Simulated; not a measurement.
# Dy2Ge2Ti2, r2SCAN +U: a self-consistent calculation at fixed positions

Program: an electronic-structure code (development build), plane waves with its own PAW datasets. The cell is a known structure type with other elements put in, then strained and with its atoms displaced. It was generated, and needn't be a real material.

## Input

Lengths are in Å, energies in eV and positions fractional. Keys for the starting density, mixing and convergence are left out.

```yaml
crystal:
  lattice:
    - [4.001282, 0.032817, 0.051024]
    - [0.032817, 4.114663, 0.0217]
    - [0.096168, 0.040899, 7.471934]
  atoms:
    - { symbol: Dy, position: [0.247033, 0.224395, 0.666332] }
    - { symbol: Dy, position: [0.690699, 0.735641, 0.351194] }
    - { symbol: Ge, position: [0.300425, 0.219984, 0.195621] }
    - { symbol: Ge, position: [0.720285, 0.832308, 0.752133] }
    - { symbol: Ti, position: [0.751392, 0.276987, 0.033562] }
    - { symbol: Ti, position: [0.240376, 0.709451, 0.973091] }
kpoints:
  mp_grid: { grid: [5, 5, 3], shift: [0.0, 0.0, 0.5] }
magnetization:
  spin_polarized: false
scf:
  occupations: { method: cold, width: 0.2178 }
hamiltonian:
  pseudopotentials: { kind: paw }
  xc: r2scan
  hubbard:
    projectors: all-electron-ortho-atomic
    sites:
      - { species: Dy, l: f, u_eff: 4.15 }
      - { species: Ti, l: d, u_eff: 4.24 }
basis:
  ecutwfc: 500
```

## Result

- Free energy: -34832.3755 eV per cell, -5805.3959 eV per atom (its zero depends on the PAW datasets)
- Energy extrapolated to zero smearing: -34832.3997 eV per cell
- Valence electrons: 92
- k-points at the start of the run: 38
- Spin: not polarised

Electrons near each atom are the smooth valence density's integral over a sphere (radii in Å: Dy 1.40, Ge 1.40, Ti 1.40). The spheres may overlap, only waves up to 11 Å⁻¹ are summed, and the values aren't ionic charges.

| Atom | Electrons |
|---|---|
| Dy 1 | 18.10 |
| Dy 2 | 18.00 |
| Ge 3 | 13.59 |
| Ge 4 | 13.37 |
| Ti 5 | 11.18 |
| Ti 6 | 10.98 |

Eigenvalues of the Hubbard occupation matrices (for one spin):

- Dy 1 4f: 0.00 0.01 0.92 0.99 0.99 0.99 0.99
- Dy 2 4f: 0.00 0.00 0.94 0.99 0.99 0.99 1.00
- Ti 5 3d: 0.14 0.17 0.21 0.31 0.60
- Ti 6 3d: 0.08 0.15 0.19 0.42 0.54

Long-wave Fourier components of the smooth valence density, as its integral over the cell times exp(-iG·r), in electrons:

| h k l | d, Å | Re | Im |
|---|---|---|---|
| 0 0 1 | 7.470 | 6.04 | 1.43 |
| 0 1 0 | 4.114 | 5.11 | -1.33 |
| 1 0 0 | 4.000 | -10.3 | -0.58 |
| 0 0 2 | 3.735 | -15.4 | -6.12 |
| 0 1 1 | 3.620 | -1.92 | 1.53 |
| 0 1 -1 | 3.588 | -4.41 | -11.3 |
| 1 0 1 | 3.564 | 8.28 | 1.58 |
| 1 0 -1 | 3.489 | -3.52 | -9.64 |
| 1 1 0 | 2.891 | -28.3 | -2.47 |
| 1 -1 0 | 2.845 | 25.9 | 3.49 |
| 0 1 2 | 2.780 | -41.9 | -2.35 |
| 1 0 2 | 2.765 | -16.3 | -2.23 |
| 0 1 -2 | 2.751 | 23.1 | 5.23 |
| 1 1 1 | 2.720 | 16.8 | 3.60 |

This state isn't known to be the ground state.
